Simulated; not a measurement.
# N, PBE: a self-consistent calculation at fixed positions

Program: an electronic-structure code (development build), plane waves with its own PAW datasets. The system is an isolated atom, molecule or cluster in a periodic box.

## Input

Lengths are in Å, energies in eV and positions fractional. Keys for the starting density, mixing and convergence are left out.

```yaml
crystal:
  lattice:
    - [5.354396, 0.0, 0.0]
    - [0.0, 8.036948, 0.0]
    - [0.0, 0.0, 6.61981]
  atoms:
    - { symbol: "N", position: [0.711241, 0.912398, 0.687121] }
kpoints:
  mp_grid: { grid: [1, 1, 1], shift: [0.0, 0.0, 0.0] }
magnetization:
  spin_polarized: false
scf:
  occupations: { method: fermi_dirac }
  lower_state_search: "off"
hamiltonian:
  pseudopotentials: { kind: paw }
  xc: pbe
basis:
  ecutwfc: 420
```

## Result

- Free energy: -376.0013 eV per cell, -376.0013 eV per atom (its zero depends on the PAW datasets)
- Energy extrapolated to zero smearing: -375.7934 eV per cell
- Valence electrons: 5
- k-points at the start of the run: 1
- Spin: not polarised

Electrons near each atom are the smooth valence density's integral over a sphere (radii in Å: N 1.02). The spheres may overlap, only waves up to 11 Å⁻¹ are summed, and the values aren't ionic charges.

| Atom | Electrons |
|---|---|
| N 1 | 3.99 |

Long-wave Fourier components of the smooth valence density, as its integral over the cell times exp(-iG·r), in electrons:

| h k l | d, Å | Re | Im |
|---|---|---|---|
| 0 1 0 | 8.037 | 3.96 | 2.43 |
| 0 0 1 | 6.620 | -1.73 | 4.15 |
| 1 0 0 | 5.354 | -1.03 | 4.15 |
| 0 1 1 | 5.110 | -3.40 | 2.46 |
| 0 1 -1 | 5.110 | 0.65 | -4.15 |
| 1 1 0 | 4.456 | -2.85 | 2.80 |
| 1 -1 0 | 4.456 | 1.21 | 3.81 |
| 1 0 1 | 4.163 | -3.11 | -2.31 |
| 1 0 -1 | 4.163 | 3.83 | -0.58 |
| 0 2 0 | 4.019 | 1.72 | 3.38 |
| 1 1 1 | 3.697 | -1.35 | -3.36 |
| 1 1 -1 | 3.697 | 3.34 | 1.41 |
| 1 -1 1 | 3.697 | -3.61 | -0.32 |
| 1 -1 -1 | 3.697 | 2.77 | -2.34 |

This state isn't known to be the ground state.
